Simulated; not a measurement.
# W2Fe2O8, PBE +U: a self-consistent calculation at fixed positions

Program: an electronic-structure code (development build), plane waves with its own PAW datasets. The cell matches entry 9000224 of the Crystallography Open Database, at 0.968 times its volume per atom.

## Input

Lengths are in Å, energies in eV and positions fractional. Keys for the starting density, mixing and convergence are left out.

```yaml
crystal:
  lattice:
    - [4.69917554, 0.0, 0.0]
    - [0.0, 5.65879665, 0.0]
    - [-0.01459218, 0.0, 4.91680178]
  atoms:
    - { symbol: W, position: [0.0, 0.1808, 0.25], spin: 1.0 }
    - { symbol: W, position: [0.0, 0.8192, 0.75], spin: -1.0 }
    - { symbol: Fe, position: [0.5, 0.3215, 0.75], spin: 4.0 }
    - { symbol: Fe, position: [0.5, 0.6785, 0.25], spin: -4.0 }
    - { symbol: O, position: [0.2158, 0.1068, 0.5833] }
    - { symbol: O, position: [0.7842, 0.1068, 0.9167] }
    - { symbol: O, position: [0.7842, 0.8932, 0.4167] }
    - { symbol: O, position: [0.2158, 0.8932, 0.0833] }
    - { symbol: O, position: [0.2623, 0.385, 0.0912] }
    - { symbol: O, position: [0.7377, 0.385, 0.4088] }
    - { symbol: O, position: [0.7377, 0.615, 0.9088] }
    - { symbol: O, position: [0.2623, 0.615, 0.5912] }
kpoints:
  mp_grid: { grid: [4, 3, 4], shift: [0.0, 0.5, 0.0] }
magnetization:
  spin_polarized: true
scf:
  occupations: { method: methfessel_paxton, width: 0.0423 }
hamiltonian:
  pseudopotentials: { kind: paw }
  xc: pbe
  hubbard:
    projectors: atomic
    sites:
      - { species: Fe, l: d, u_eff: 6.95 }
      - { species: O, l: p, u_eff: 2.08 }
basis:
  ecutwfc: 420
```

## Result

- Free energy: -34262.8550 eV per cell, -2855.2379 eV per atom (its zero depends on the PAW datasets)
- Energy extrapolated to zero smearing: -34262.8550 eV per cell
- Valence electrons: 108
- k-points at the start of the run: 26 (the crystal's symmetry wasn't imposed)
- Spin: collinear
- Total spin moment of the cell: about 0.0 μB

Electrons near each atom are the smooth valence density's integral over a sphere (radii in Å: W 1.40, Fe 1.40, O 0.95). The spheres may overlap, only waves up to 11 Å⁻¹ are summed, and the values aren't ionic charges. The spin moments are the program's own, from other spheres that don't overlap.

| Atom | Electrons | Spin moment, μB |
|---|---|---|
| W 1 | 13.12 | 0.01 |
| W 2 | 13.12 | -0.01 |
| Fe 3 | 15.65 | 3.38 |
| Fe 4 | 15.65 | -3.38 |
| O 5 | 5.81 | 0.00 |
| O 6 | 5.82 | 0.00 |
| O 7 | 5.82 | 0.00 |
| O 8 | 5.81 | 0.00 |
| O 9 | 5.78 | 0.00 |
| O 10 | 5.78 | 0.01 |
| O 11 | 5.78 | -0.01 |
| O 12 | 5.78 | 0.00 |

Long-wave Fourier components of the smooth valence density, as the integral over the cell of the density times exp(-iG·r), in electrons:

| h k l | d, Å | Re | Im |
|---|---|---|---|
| 0 1 0 | 5.659 | -2.22 | 0.00 |
| 1 0 0 | 4.699 | -3.86 | -0.01 |
| 0 1 1 | 3.712 | 5.82 | 0.00 |
| 0 1 -1 | 3.712 | -5.82 | 0.00 |
| 1 1 0 | 3.615 | 22.2 | -0.07 |
| 1 -1 0 | 3.615 | 22.2 | -0.07 |
| 1 1 -1 | 2.916 | 30.2 | 0.04 |
| 1 -1 -1 | 2.916 | -30.2 | -0.04 |
| 1 1 1 | 2.909 | -31.1 | -0.04 |
| 1 -1 1 | 2.909 | 31.1 | 0.04 |
| 0 2 0 | 2.829 | -16.2 | 0.00 |
| 0 0 2 | 2.458 | -16.8 | 0.01 |
| 0 2 1 | 2.452 | -8.26 | 0.00 |
| 0 2 -1 | 2.452 | 8.26 | 0.00 |

This state isn't known to be the ground state.
